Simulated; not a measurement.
# Rb2CrCl3, PBE0: a self-consistent calculation at fixed positions

Program: an electronic-structure code (development build), plane waves with its own PAW datasets. The cell is a crystal's, with a point defect. It was generated, and needn't be a real material.

## Input

Lengths are in Å, energies in eV and positions fractional. Keys for the starting density, mixing and convergence are left out.

```yaml
crystal:
  lattice:
    - [-0.068408, 5.185041, -0.017282]
    - [5.304628, -0.068408, -0.113489]
    - [2.792128, 2.584815, -8.058681]
  atoms:
    - { symbol: Rb, position: [0.37848, 0.351045, 0.284669] }
    - { symbol: Rb, position: [0.606774, 0.64197, 0.739659] }
    - { symbol: Cr, position: [0.971149, 0.015305, 0.990135], spin: 3.0 }
    - { symbol: Cl, position: [0.159427, 0.668032, 0.699357] }
    - { symbol: Cl, position: [0.350363, 0.837109, 0.307249] }
    - { symbol: Cl, position: [0.86926, 0.347745, 0.302365] }
kpoints:
  mp_grid: { grid: [4, 4, 3], shift: [0, 0, 0] }
magnetization:
  spin_polarized: true
scf:
  occupations: { method: fermi_dirac }
hamiltonian:
  pseudopotentials: { kind: paw }
  xc: pbe0
basis:
  ecutwfc: 420
```

## Result

- Free energy: -13159.8701 eV per cell, -2193.3117 eV per atom (its zero depends on the PAW datasets)
- Energy extrapolated to zero smearing: -13159.8698 eV per cell
- Valence electrons: 53
- k-points at the start of the run: 26
- Spin: collinear
- Total spin moment of the cell: about 5.0 μB

Electrons near each atom are the smooth valence density's integral over a sphere (radii in Å: Rb 1.40, Cr 1.40, Cl 1.28). The spheres may overlap, only waves up to 11 Å⁻¹ are summed, and the values aren't ionic charges. The spin moments are the program's own, from other spheres that don't overlap.

| Atom | Electrons | Spin moment, μB |
|---|---|---|
| Rb 1 | 7.72 | 0.00 |
| Rb 2 | 7.61 | 0.00 |
| Cr 3 | 12.63 | 4.73 |
| Cl 4 | 6.32 | -0.01 |
| Cl 5 | 6.27 | -0.02 |
| Cl 6 | 6.31 | -0.01 |

Long-wave Fourier components of the smooth valence density, as its integral over the cell times exp(-iG·r), in electrons:

| h k l | d, Å | Re | Im |
|---|---|---|---|
| 0 0 1 | 7.988 | 4.11 | -5.48 |
| 0 1 1 | 5.096 | -1.14 | -4.02 |
| 0 1 0 | 4.966 | 0.56 | 3.84 |
| 1 0 1 | 4.941 | 7.50 | 7.24 |
| 1 0 0 | 4.920 | 5.43 | -3.54 |
| 0 0 2 | 3.994 | -11.6 | 6.39 |
| 0 1 2 | 3.840 | 23.8 | -2.92 |
| 1 -1 0 | 3.755 | 6.74 | 3.93 |
| 1 0 2 | 3.728 | 15.3 | 4.23 |
| 1 0 -1 | 3.700 | 14.2 | 1.53 |
| 0 1 -1 | 3.678 | 23.9 | -0.19 |
| 1 1 1 | 3.658 | 7.24 | 2.62 |
| 1 -1 -1 | 3.432 | 13.5 | -1.92 |
| 1 1 2 | 3.371 | 11.5 | 5.89 |

This state isn't known to be the ground state.
